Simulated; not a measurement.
# Tl3AsS3, a composed functional: a self-consistent calculation at fixed positions

Program: an electronic-structure code (development build), plane waves with its own PAW datasets. The cell is disordered. It was generated, and needn't be a real material.

## Input

Lengths are in Å, energies in eV and positions fractional. Keys for the starting density, mixing and convergence are left out.

```yaml
crystal:
  lattice:
    - [5.539982, -1.762903, 0.160293]
    - [0.524061, 5.959617, 0.421176]
    - [-0.167268, -0.869068, 5.640727]
  atoms:
    - { symbol: Tl, position: [0.152635, 0.305228, 0.416847] }
    - { symbol: Tl, position: [0.363079, 0.801814, 0.195598] }
    - { symbol: Tl, position: [0.653781, 0.381269, 0.685114] }
    - { symbol: As, position: [0.109583, 0.089921, 0.898608] }
    - { symbol: S, position: [0.699706, 0.257161, 0.16719] }
    - { symbol: S, position: [0.839499, 0.717875, 0.316496] }
    - { symbol: S, position: [0.613009, 0.87372, 0.717324] }
kpoints:
  mp_grid: { grid: [3, 3, 3], shift: [0.5, 0.5, 0.0] }
magnetization:
  spin_polarized: false
scf:
  occupations: { method: fermi_dirac }
  lower_state_search: "off"
hamiltonian:
  pseudopotentials: { kind: paw }
  xc:
    exchange: { pbe: { weight: 1.0, kappa: 1.101, mu: 0.2139 } }
    correlation: pbesol
basis:
  ecutwfc: 420
```

## Result

- Free energy: -41952.6532 eV per cell, -5993.2362 eV per atom (its zero depends on the PAW datasets)
- Energy extrapolated to zero smearing: -41952.5610 eV per cell
- Valence electrons: 72
- k-points at the start of the run: 14
- Spin: not polarised

Electrons near each atom are the smooth valence density's integral over a sphere (radii in Å: Tl 1.40, As 1.40, S 1.32). The spheres may overlap, only waves up to 11 Å⁻¹ are summed, and the values aren't ionic charges.

| Atom | Electrons |
|---|---|
| Tl 1 | 11.20 |
| Tl 2 | 11.18 |
| Tl 3 | 11.21 |
| As 4 | 13.54 |
| S 5 | 5.05 |
| S 6 | 5.00 |
| S 7 | 5.00 |

Long-wave Fourier components of the smooth valence density, as its integral over the cell times exp(-iG·r), in electrons:

| h k l | d, Å | Re | Im |
|---|---|---|---|
| 0 1 0 | 5.839 | 5.31 | -10.9 |
| 0 0 1 | 5.687 | 0.21 | -1.57 |
| 1 0 0 | 5.676 | 0.71 | -4.55 |
| 1 -1 0 | 4.588 | 6.29 | 0.23 |
| 0 1 -1 | 4.239 | 3.40 | 1.35 |
| 1 0 1 | 4.075 | -6.58 | -4.89 |
| 1 0 -1 | 3.962 | 10.6 | -4.82 |
| 0 1 1 | 3.927 | 23.9 | 5.55 |
| 1 -1 1 | 3.725 | 8.28 | 7.73 |
| 1 1 0 | 3.695 | 4.51 | -19.9 |
| 1 -1 -1 | 3.435 | -7.44 | -13.1 |
| 1 1 -1 | 3.142 | 7.75 | -13.4 |
| 1 1 1 | 3.057 | 11.9 | -1.94 |
| 0 2 0 | 2.919 | -10.7 | 7.97 |

This state isn't known to be the ground state.
